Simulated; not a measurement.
# P4Ca12N4, r2SCAN: a self-consistent calculation at fixed positions

Program: an electronic-structure code (development build), plane waves with its own PAW datasets. The cell is a crystal's, with a point defect. It was generated, and needn't be a real material.

## Input

Lengths are in Å, energies in eV and positions fractional. Keys for the starting density, mixing and convergence are left out.

```yaml
crystal:
  lattice:
    - [9.71599, -0.071475, 0.077637]
    - [-0.071475, 9.593022, -0.044752]
    - [0.038818, -0.022376, 4.849743]
  atoms:
    - { symbol: P, position: [0.007882, 0.263388, 0.527012] }
    - { symbol: Ca, position: [0.985144, 0.762117, 0.504372] }
    - { symbol: Ca, position: [0.472506, 0.253188, 0.493502] }
    - { symbol: Ca, position: [0.525531, 0.751265, 0.491231] }
    - { symbol: Ca, position: [0.231205, 0.041228, 0.505244] }
    - { symbol: Ca, position: [0.24306, 0.493926, 0.511077] }
    - { symbol: Ca, position: [0.743251, 0.022203, 0.532301] }
    - { symbol: Ca, position: [0.740493, 0.486719, 0.433592] }
    - { symbol: Ca, position: [0.241667, 0.230583, 0.010886] }
    - { symbol: Ca, position: [0.238492, 0.735531, 0.950698] }
    - { symbol: Ca, position: [0.753402, 0.264599, 0.943885] }
    - { symbol: Ca, position: [0.753976, 0.75776, 0.003079] }
    - { symbol: "N", position: [0.272461, 0.23716, 0.569474] }
    - { symbol: "N", position: [0.292563, 0.728034, 0.429684] }
    - { symbol: "N", position: [0.752837, 0.235224, 0.478986] }
    - { symbol: "N", position: [0.761637, 0.746319, 0.506066] }
    - { symbol: Ca, position: [0.999522, 0.994738, 0.984894] }
    - { symbol: P, position: [0.990144, 0.476767, 0.987052] }
    - { symbol: P, position: [0.514082, 0.020937, 0.955114] }
    - { symbol: P, position: [0.493508, 0.483585, 0.035912] }
kpoints:
  mp_grid: { grid: [2, 2, 4], shift: [0.5, 0.5, 0.0] }
magnetization:
  spin_polarized: false
scf:
  occupations: { method: fermi_dirac }
  lower_state_search: "off"
hamiltonian:
  pseudopotentials: { kind: paw }
  xc: r2scan
total_charge: 2
basis:
  ecutwfc: 500
```

## Result

- Free energy: -26460.4623 eV per cell, -1323.0231 eV per atom (its zero depends on the PAW datasets)
- Energy extrapolated to zero smearing: -26460.3277 eV per cell
- Valence electrons: 158
- k-points at the start of the run: 8
- Spin: not polarised

Electrons near each atom are the smooth valence density's integral over a sphere (radii in Å: P 1.39, Ca 1.40, N 1.02). The spheres may overlap, only waves up to 11 Å⁻¹ are summed, and the values aren't ionic charges.

| Atom | Electrons |
|---|---|
| P 1 | 3.98 |
| Ca 2 | 8.60 |
| Ca 3 | 8.76 |
| Ca 4 | 8.52 |
| Ca 5 | 8.89 |
| Ca 6 | 8.45 |
| Ca 7 | 8.71 |
| Ca 8 | 8.43 |
| Ca 9 | 8.57 |
| Ca 10 | 8.43 |
| Ca 11 | 8.51 |
| Ca 12 | 8.48 |
| N 13 | 5.00 |
| N 14 | 4.65 |
| N 15 | 4.75 |
| N 16 | 4.80 |
| Ca 17 | 8.44 |
| P 18 | 4.08 |
| P 19 | 4.16 |
| P 20 | 4.19 |

Long-wave Fourier components of the smooth valence density, as its integral over the cell times exp(-iG·r), in electrons:

| h k l | d, Å | Re | Im |
|---|---|---|---|
| 1 0 0 | 9.714 | 0.49 | 1.32 |
| 0 1 0 | 9.592 | 4.38 | -1.49 |
| 1 -1 0 | 6.876 | 10.1 | -4.14 |
| 1 1 0 | 6.776 | 1.11 | 5.48 |
| 2 0 0 | 4.857 | -34.5 | 0.67 |
| 0 0 1 | 4.849 | -25.9 | 4.31 |
| 0 2 0 | 4.796 | -27.2 | -4.70 |
| 1 0 1 | 4.366 | 11.7 | 2.44 |
| 2 -1 0 | 4.359 | 3.31 | -9.30 |
| 0 1 -1 | 4.343 | -0.37 | -7.34 |
| 1 -2 0 | 4.326 | 16.4 | -2.53 |
| 0 1 1 | 4.312 | 6.61 | 4.60 |
| 1 0 -1 | 4.311 | 7.99 | -3.10 |
| 2 1 0 | 4.308 | 5.53 | 4.93 |

This state isn't known to be the ground state.
